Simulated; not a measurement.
# Sr4Co4As6, a composed functional +U: a self-consistent calculation at fixed positions

Program: an electronic-structure code (development build), plane waves with its own PAW datasets. The cell is a known structure type with other elements put in, at an estimated volume. It was generated, and needn't be a real material.

## Input

Lengths are in Å, energies in eV and positions fractional. Keys for the starting density, mixing and convergence are left out.

```yaml
crystal:
  lattice:
    - [0.0, 4.153585, 0.0]
    - [7.875044, -2.076793, 0.0]
    - [-1.003918, 2.076793, -9.363832]
  atoms:
    - { symbol: Sr, position: [0.26694, 0.86979, 0.33591] }
    - { symbol: Sr, position: [0.73306, 0.13021, 0.66409] }
    - { symbol: Sr, position: [0.39248, 0.73675, 0.95179] }
    - { symbol: Sr, position: [0.60752, 0.26325, 0.04821] }
    - { symbol: Co, position: [0.03802, 0.76172, 0.68568], spin: 3.0 }
    - { symbol: Co, position: [0.96198, 0.23828, 0.31432], spin: -3.0 }
    - { symbol: Co, position: [0.4113, 0.4737, 0.6511], spin: -3.0 }
    - { symbol: Co, position: [0.5887, 0.5263, 0.3489], spin: 3.0 }
    - { symbol: As, position: [0.07517, 0.02567, 0.87533] }
    - { symbol: As, position: [0.92483, 0.97433, 0.12467] }
    - { symbol: As, position: [0.15194, 0.50662, 0.20274] }
    - { symbol: As, position: [0.84806, 0.49338, 0.79726] }
    - { symbol: As, position: [0.3892, 0.23654, 0.45814] }
    - { symbol: As, position: [0.6108, 0.76346, 0.54186] }
kpoints:
  mp_grid: { grid: [5, 3, 2], shift: [0.5, 0.5, 0.0] }
magnetization:
  spin_polarized: true
scf:
  occupations: { method: cold, width: 0.017 }
hamiltonian:
  pseudopotentials: { kind: paw }
  xc: { exchange: r2scan, correlation: pbe }
  hubbard:
    sites: [{ species: Co, l: d, u_eff: 5.01 }]
    projectors: all-electron-ortho-atomic
basis:
  ecutwfc: 500
```

## Result

- Free energy: -63931.5505 eV per cell, -4566.5393 eV per atom (its zero depends on the PAW datasets)
- Energy extrapolated to zero smearing: -63931.5505 eV per cell
- Valence electrons: 198
- k-points at the start of the run: 16
- Spin: collinear
- Total spin moment of the cell: about 0.0 μB

Electrons near each atom are the smooth valence density's integral over a sphere (radii in Å: Sr 1.40, Co 1.39, As 1.40). The spheres may overlap, only waves up to 11 Å⁻¹ are summed, and the values aren't ionic charges. The spin moments are the program's own, from other spheres that don't overlap.

| Atom | Electrons | Spin moment, μB |
|---|---|---|
| Sr 1 | 8.12 | 0.01 |
| Sr 2 | 8.12 | -0.01 |
| Sr 3 | 8.09 | 0.00 |
| Sr 4 | 8.09 | 0.00 |
| Co 5 | 16.26 | 2.60 |
| Co 6 | 16.26 | -2.60 |
| Co 7 | 16.21 | -2.62 |
| Co 8 | 16.21 | 2.62 |
| As 9 | 14.32 | 0.00 |
| As 10 | 14.32 | 0.00 |
| As 11 | 14.43 | 0.00 |
| As 12 | 14.43 | 0.00 |
| As 13 | 14.47 | 0.01 |
| As 14 | 14.47 | -0.01 |

Long-wave Fourier components of the smooth valence density, as its integral over the cell times exp(-iG·r), in electrons:

| h k l | d, Å | Re | Im |
|---|---|---|---|
| 0 0 1 | 9.364 | -22.9 | 0.00 |
| 0 1 0 | 7.830 | -17.0 | 0.00 |
| 0 1 -1 | 6.349 | 41.0 | 0.00 |
| 0 1 1 | 5.715 | -3.03 | 0.00 |
| 0 0 2 | 4.682 | -24.0 | 0.00 |
| 0 1 -2 | 4.221 | 7.36 | 0.00 |
| 1 -1 1 | 3.948 | 9.19 | 0.00 |
| 1 0 0 | 3.948 | 9.19 | 0.00 |
| 0 2 0 | 3.915 | 8.72 | 0.00 |
| 1 0 1 | 3.904 | 26.1 | 0.00 |
| 1 -1 0 | 3.904 | 26.1 | 0.00 |
| 0 1 2 | 3.842 | 41.2 | 0.00 |
| 0 2 -1 | 3.757 | 27.5 | 0.00 |
| 0 2 1 | 3.482 | 29.8 | 0.00 |

This state isn't known to be the ground state.
